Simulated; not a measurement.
# Co2O2, PBE: a self-consistent calculation at fixed positions

Program: an electronic-structure code (development build), plane waves with its own PAW datasets. The cell is a known structure type with other elements put in, at an estimated volume, with no exact symmetry. It was generated, and needn't be a real material.

## Input

Lengths are in Å, energies in eV and positions fractional. Keys for the starting density, mixing and convergence are left out.

```yaml
crystal:
  lattice:
    - [1.74574, 3.066197, -2.47407]
    - [2.515001, -1.479631, 0.020921]
    - [-0.833484, -1.483034, -2.413718]
  atoms:
    - { symbol: Co, position: [0.997806, 0.025396, 0.978802], spin: 2.34, spin_axis: [-0.40694, -0.71535, -0.56804] }
    - { symbol: Co, position: [0.469936, 0.531019, 0.52786], spin: 2.34, spin_axis: [-0.01787, -0.61551, 0.78793] }
    - { symbol: O, position: [0.024107, 0.418916, 0.465009] }
    - { symbol: O, position: [0.505189, 0.93863, 0.009345] }
kpoints:
  mp_grid: { grid: [4, 6, 6], shift: [0.5, 0.5, 0.5] }
magnetization:
  noncollinear: true
  spin_orbit: false
scf:
  occupations: { method: fermi_dirac }
hamiltonian:
  pseudopotentials: { kind: paw }
  xc: pbe
basis:
  ecutwfc: 420
```

## Result

The moments were held by a constraint that the input above leaves out: spin_locking {"lock_directions": true}.

- Free energy: -11383.8929 eV per cell, -2845.9732 eV per atom (its zero depends on the PAW datasets)
- Energy extrapolated to zero smearing: -11383.7953 eV per cell
- Valence electrons: 46
- k-points at the start of the run: 72
- Spin: spinor wavefunctions
- Total spin moment of the cell: about (-1.1, -3.4, 0.6) μB

Electrons near each atom are the smooth valence density's integral over a sphere (radii in Å: Co 1.39, O 0.95). The spheres may overlap, only waves up to 11 Å⁻¹ are summed, and the values aren't ionic charges. The spin moments are the program's own, under a smooth weight round each atom that overlaps its neighbours', so an atom can show some of a neighbour's spin and they needn't add up to the total.

| Atom | Electrons | Spin moment (x, y, z), μB |
|---|---|---|
| Co 1 | 16.98 | -0.88, -1.56, -1.21 |
| Co 2 | 17.01 | -0.05, -1.37, 1.73 |
| O 3 | 5.74 | -0.19, -0.44, -0.11 |
| O 4 | 5.72 | -0.07, -0.38, 0.28 |

Long-wave Fourier components of the smooth valence density, as its integral over the cell times exp(-iG·r), in electrons:

| h k l | d, Å | Re | Im |
|---|---|---|---|
| 1 0 0 | 4.309 | 0.20 | -3.12 |
| 0 0 1 | 2.953 | 0.19 | 2.60 |
| 0 1 0 | 2.918 | 0.31 | -0.06 |
| 1 0 -1 | 2.438 | 14.1 | 3.94 |
| 1 -1 0 | 2.434 | 14.8 | 10.0 |
| 1 0 1 | 2.433 | 14.6 | 1.88 |
| 1 1 0 | 2.398 | 14.9 | -4.31 |
| 2 0 0 | 2.154 | 26.1 | 2.86 |
| 0 1 1 | 2.081 | 24.5 | -0.76 |
| 0 1 -1 | 2.070 | 25.2 | -0.83 |
| 1 -1 -1 | 1.883 | 0.57 | -5.64 |
| 1 -1 1 | 1.873 | -0.17 | 0.94 |
| 1 1 1 | 1.865 | -0.17 | 2.21 |
| 1 1 -1 | 1.859 | 0.00 | -4.73 |
